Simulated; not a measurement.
# H4Br4O6Cr2, r2SCAN: a self-consistent calculation at fixed positions

Program: an electronic-structure code (development build), plane waves with its own PAW datasets. The cell is a known structure type with other elements put in, then strained and with its atoms displaced. It was generated, and needn't be a real material.

## Input

Lengths are in Å, energies in eV and positions fractional. Keys for the starting density, mixing and convergence are left out.

```yaml
crystal:
  lattice:
    - [9.658355, -0.02226, -0.026269]
    - [-0.009381, 4.009972, -0.136269]
    - [-0.019675, -0.242166, 7.327254]
  atoms:
    - { symbol: H, position: [0.126582, 0.229437, 0.014488] }
    - { symbol: H, position: [0.391079, 0.749619, 0.521013] }
    - { symbol: H, position: [0.882687, 0.214211, 0.057818] }
    - { symbol: H, position: [0.614479, 0.748916, 0.522551] }
    - { symbol: Br, position: [0.264824, 0.223751, 0.202652] }
    - { symbol: Br, position: [0.242047, 0.785488, 0.666314] }
    - { symbol: Br, position: [0.753102, 0.227224, 0.223851] }
    - { symbol: Br, position: [0.738816, 0.806387, 0.701361] }
    - { symbol: O, position: [0.005628, 0.79704, 0.243551] }
    - { symbol: O, position: [0.5314, 0.249406, 0.730116] }
    - { symbol: O, position: [0.00285, 0.30668, 0.469563] }
    - { symbol: O, position: [0.489436, 0.717303, 0.979339] }
    - { symbol: O, position: [0.99359, 0.237767, 0.908658] }
    - { symbol: O, position: [0.499074, 0.755009, 0.420715] }
    - { symbol: Cr, position: [0.994402, 0.384484, 0.270679] }
    - { symbol: Cr, position: [0.491968, 0.678922, 0.733289] }
kpoints:
  mp_grid: { grid: [2, 5, 3], shift: [0.5, 0.0, 0.5] }
magnetization:
  spin_polarized: false
scf:
  occupations: { method: fermi_dirac }
  lower_state_search: "off"
hamiltonian:
  pseudopotentials: { kind: paw }
  xc: r2scan
total_charge: -2
basis:
  ecutwfc: 500
```

## Result

- Free energy: -21397.8632 eV per cell, -1337.3664 eV per atom (its zero depends on the PAW datasets)
- Energy extrapolated to zero smearing: -21397.6939 eV per cell
- Valence electrons: 98
- k-points at the start of the run: 15
- Spin: not polarised

Electrons near each atom are the smooth valence density's integral over a sphere (radii in Å: H 0.66, Br 1.40, O 0.95, Cr 1.40). The spheres may overlap, only waves up to 11 Å⁻¹ are summed, and the values aren't ionic charges.

| Atom | Electrons |
|---|---|
| H 1 | 0.51 |
| H 2 | 0.68 |
| H 3 | 0.57 |
| H 4 | 0.62 |
| Br 5 | 6.08 |
| Br 6 | 6.16 |
| Br 7 | 6.18 |
| Br 8 | 6.18 |
| O 9 | 5.66 |
| O 10 | 5.59 |
| O 11 | 5.80 |
| O 12 | 5.48 |
| O 13 | 5.43 |
| O 14 | 5.59 |
| Cr 15 | 15.47 |
| Cr 16 | 14.23 |

Long-wave Fourier components of the smooth valence density, as its integral over the cell times exp(-iG·r), in electrons:

| h k l | d, Å | Re | Im |
|---|---|---|---|
| 1 0 0 | 9.658 | -0.59 | 0.40 |
| 0 0 1 | 7.315 | -5.62 | -0.84 |
| 1 0 -1 | 5.847 | 2.15 | 31.4 |
| 1 0 1 | 5.815 | 0.91 | -31.2 |
| 2 0 0 | 4.829 | 35.6 | 0.50 |
| 2 0 -1 | 4.040 | -4.71 | 1.63 |
| 2 0 1 | 4.020 | 1.36 | 1.95 |
| 0 1 0 | 4.003 | -9.58 | 2.38 |
| 1 -1 0 | 3.705 | -4.69 | 28.0 |
| 1 1 0 | 3.692 | 0.22 | -27.1 |
| 0 0 2 | 3.657 | -25.1 | 0.99 |
| 0 1 -1 | 3.615 | 19.0 | -8.35 |
| 1 0 -2 | 3.427 | 0.87 | -8.99 |
| 0 1 1 | 3.417 | -13.8 | -2.35 |

This state isn't known to be the ground state.
